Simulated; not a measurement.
# Co2InCl6, r2SCAN: a self-consistent calculation at fixed positions

Program: an electronic-structure code (development build), plane waves with its own PAW datasets. The cell is a known structure type with other elements put in, at an estimated volume. It was generated, and needn't be a real material.

## Input

Lengths are in Å, energies in eV and positions fractional. Keys for the starting density, mixing and convergence are left out.

```yaml
crystal:
  lattice:
    - [0.0, 5.086743, 5.086743]
    - [5.086743, 0.0, 5.086743]
    - [5.086743, 5.086743, 0.0]
  atoms:
    - { symbol: Co, position: [0.25, 0.25, 0.25] }
    - { symbol: Co, position: [0.75, 0.75, 0.75] }
    - { symbol: In, position: [0.5, 0.5, 0.5] }
    - { symbol: Cl, position: [0.2894, 0.7106, 0.2894] }
    - { symbol: Cl, position: [0.2894, 0.7106, 0.7106] }
    - { symbol: Cl, position: [0.7106, 0.2894, 0.7106] }
    - { symbol: Cl, position: [0.7106, 0.2894, 0.2894] }
    - { symbol: Cl, position: [0.2894, 0.2894, 0.7106] }
    - { symbol: Cl, position: [0.7106, 0.7106, 0.2894] }
kpoints:
  mp_grid: { grid: [3, 3, 3], shift: [0.0, 0.0, 0.0] }
magnetization:
  spin_polarized: false
scf:
  occupations: { method: fermi_dirac }
  lower_state_search: "off"
hamiltonian:
  pseudopotentials: { kind: paw }
  xc: r2scan
basis:
  ecutwfc: 500
```

## Result

- Free energy: -22366.0029 eV per cell, -2485.1114 eV per atom (its zero depends on the PAW datasets)
- Energy extrapolated to zero smearing: -22365.5227 eV per cell
- Valence electrons: 89
- k-points at the start of the run: 4
- Spin: not polarised

Electrons near each atom are the smooth valence density's integral over a sphere (radii in Å: Co 1.39, In 1.40, Cl 1.28). The spheres may overlap, only waves up to 11 Å⁻¹ are summed, and the values aren't ionic charges.

| Atom | Electrons |
|---|---|
| Co 1 | 15.43 |
| Co 2 | 15.43 |
| In 3 | 13.07 |
| Cl 4 | 6.39 |
| Cl 5 | 6.39 |
| Cl 6 | 6.39 |
| Cl 7 | 6.39 |
| Cl 8 | 6.39 |
| Cl 9 | 6.39 |

Long-wave Fourier components of the smooth valence density, as its integral over the cell times exp(-iG·r), in electrons:

| h k l | d, Å | Re | Im |
|---|---|---|---|
| 1 1 1 | 5.874 | -19.5 | 0.00 |
| 0 0 1 | 5.874 | -19.5 | 0.00 |
| 0 1 0 | 5.874 | -19.5 | 0.00 |
| 1 0 0 | 5.874 | -19.5 | 0.00 |
| 0 1 1 | 5.087 | -6.70 | 0.00 |
| 1 0 1 | 5.087 | -6.70 | 0.00 |
| 1 1 0 | 5.087 | -6.70 | 0.00 |
| 1 2 1 | 3.597 | 28.7 | 0.00 |
| 2 1 1 | 3.597 | 28.7 | 0.00 |
| 0 1 -1 | 3.597 | 28.7 | 0.00 |
| 1 0 -1 | 3.597 | 28.7 | 0.00 |
| 1 1 2 | 3.597 | 28.7 | 0.00 |
| 1 -1 0 | 3.597 | 28.7 | 0.00 |
| 0 1 2 | 3.067 | -6.28 | 0.00 |

This state isn't known to be the ground state.
